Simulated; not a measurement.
# Gd2Se4, a composed functional: a self-consistent calculation at fixed positions

Program: an electronic-structure code (development build), plane waves with its own PAW datasets. The cell is a known structure type with other elements put in, then strained and with its atoms displaced. It was generated, and needn't be a real material.

## Input

Lengths are in Å, energies in eV and positions fractional. Keys for the starting density, mixing and convergence are left out.

```yaml
crystal:
  lattice:
    - [-0.026054, 4.11846, 4.23143]
    - [4.25721, 0.021179, 4.184197]
    - [4.196073, 4.01009, 0.082316]
  atoms:
    - { symbol: Gd, position: [0.062515, 0.972043, 0.974201] }
    - { symbol: Gd, position: [0.207132, 0.297969, 0.216347] }
    - { symbol: Se, position: [0.675389, 0.612638, 0.59758] }
    - { symbol: Se, position: [0.089654, 0.618144, 0.57872] }
    - { symbol: Se, position: [0.674473, 0.632754, 0.14188] }
    - { symbol: Se, position: [0.621538, 0.103745, 0.723006] }
kpoints:
  mp_grid: { grid: [4, 4, 4], shift: [0.5, 0.5, 0.0] }
magnetization:
  spin_polarized: false
scf:
  occupations: { method: fermi_dirac }
  lower_state_search: "off"
hamiltonian:
  pseudopotentials: { kind: paw }
  xc: { exchange: b88, correlation: pbe }
basis:
  ecutwfc: 420
```

## Result

- Free energy: -40633.4618 eV per cell, -6772.2436 eV per atom (its zero depends on the PAW datasets)
- Energy extrapolated to zero smearing: -40632.6361 eV per cell
- Valence electrons: 100
- k-points at the start of the run: 32
- Spin: not polarised

Electrons near each atom are the smooth valence density's integral over a sphere (radii in Å: Gd 1.40, Se 1.40). The spheres may overlap, only waves up to 11 Å⁻¹ are summed, and the values aren't ionic charges.

| Atom | Electrons |
|---|---|
| Gd 1 | 15.85 |
| Gd 2 | 15.89 |
| Se 3 | 15.05 |
| Se 4 | 15.06 |
| Se 5 | 15.06 |
| Se 6 | 15.04 |

Long-wave Fourier components of the smooth valence density, as its integral over the cell times exp(-iG·r), in electrons:

| h k l | d, Å | Re | Im |
|---|---|---|---|
| 1 0 0 | 4.865 | 6.20 | 7.26 |
| 1 1 1 | 4.823 | -7.12 | 0.20 |
| 0 1 0 | 4.788 | -8.96 | 8.77 |
| 0 0 1 | 4.695 | 0.06 | 5.54 |
| 0 1 1 | 4.239 | 14.9 | 5.20 |
| 1 1 0 | 4.165 | -13.3 | -1.70 |
| 1 0 1 | 4.051 | -8.96 | -9.48 |
| 1 2 1 | 2.984 | 18.1 | 4.21 |
| 1 -1 0 | 2.960 | 16.5 | -7.59 |
| 1 0 -1 | 2.958 | 16.2 | -0.53 |
| 2 1 1 | 2.951 | 18.4 | -15.6 |
| 1 1 2 | 2.898 | 12.1 | 8.36 |
| 0 1 -1 | 2.859 | 21.2 | -16.4 |
| 1 -1 -1 | 2.558 | 12.3 | 21.2 |

This state isn't known to be the ground state.
